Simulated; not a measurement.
# Pr4Cd2Sb4, a composed functional: a self-consistent calculation at fixed positions

Program: an electronic-structure code (development build), plane waves with its own PAW datasets. The cell is a known structure type with other elements put in, at an estimated volume. It was generated, and needn't be a real material.

## Input

Lengths are in Å, energies in eV and positions fractional. Keys for the starting density, mixing and convergence are left out.

```yaml
crystal:
  lattice:
    - [4.844208, 0.0, 0.0]
    - [2.422104, -9.134811, 0.0]
    - [0.0, 0.0, -7.528956]
  atoms:
    - { symbol: Pr, position: [0.30247, 0.39506, 0.47018] }
    - { symbol: Pr, position: [0.69753, 0.60494, 0.97018] }
    - { symbol: Pr, position: [0.47879, 0.04242, 0.77876] }
    - { symbol: Pr, position: [0.52121, 0.95758, 0.27876] }
    - { symbol: Cd, position: [0.09896, 0.80208, 0.60448] }
    - { symbol: Cd, position: [0.90104, 0.19792, 0.10448] }
    - { symbol: Sb, position: [0.06721, 0.86558, 0.0] }
    - { symbol: Sb, position: [0.93279, 0.13442, 0.5] }
    - { symbol: Sb, position: [0.32152, 0.35696, 0.98907] }
    - { symbol: Sb, position: [0.67848, 0.64304, 0.48907] }
kpoints:
  mp_grid: { grid: [4, 2, 3], shift: [0.0, 0.0, 0.5] }
magnetization:
  spin_polarized: false
scf:
  occupations: { method: fermi_dirac, width: 0.1001 }
  lower_state_search: "off"
hamiltonian:
  pseudopotentials: { kind: paw }
  xc: { exchange: { b88: 0.73, rpw86: 0.27 }, correlation: pbe }
basis:
  ecutwfc: 420
```

## Result

- Free energy: -70495.8006 eV per cell, -7049.5801 eV per atom (its zero depends on the PAW datasets)
- Energy extrapolated to zero smearing: -70494.6578 eV per cell
- Valence electrons: 152
- k-points at the start of the run: 12
- Spin: not polarised

Electrons near each atom are the smooth valence density's integral over a sphere (radii in Å: Pr 1.40, Cd 1.40, Sb 1.40). The spheres may overlap, only waves up to 11 Å⁻¹ are summed, and the values aren't ionic charges.

| Atom | Electrons |
|---|---|
| Pr 1 | 10.34 |
| Pr 2 | 10.34 |
| Pr 3 | 10.40 |
| Pr 4 | 10.40 |
| Cd 5 | 18.71 |
| Cd 6 | 18.71 |
| Sb 7 | 13.17 |
| Sb 8 | 13.17 |
| Sb 9 | 13.14 |
| Sb 10 | 13.14 |

Long-wave Fourier components of the smooth valence density, as its integral over the cell times exp(-iG·r), in electrons:

| h k l | d, Å | Re | Im |
|---|---|---|---|
| 0 1 0 | 9.135 | 17.5 | 0.00 |
| 0 1 1 | 5.810 | -16.2 | -16.3 |
| 0 1 -1 | 5.810 | 16.2 | -16.3 |
| 1 0 0 | 4.682 | 15.3 | 0.00 |
| 1 1 0 | 4.682 | 15.3 | 0.00 |
| 0 2 0 | 4.567 | -15.1 | 0.00 |
| 1 0 1 | 3.976 | 11.8 | -0.11 |
| 1 0 -1 | 3.976 | -11.8 | -0.11 |
| 1 1 1 | 3.976 | -11.8 | 0.11 |
| 1 1 -1 | 3.976 | 11.8 | 0.11 |
| 0 2 1 | 3.905 | -2.65 | 11.6 |
| 0 2 -1 | 3.905 | 2.65 | 11.6 |
| 1 2 0 | 3.791 | 16.6 | 0.00 |
| 1 -1 0 | 3.791 | 16.6 | 0.00 |

This state isn't known to be the ground state.
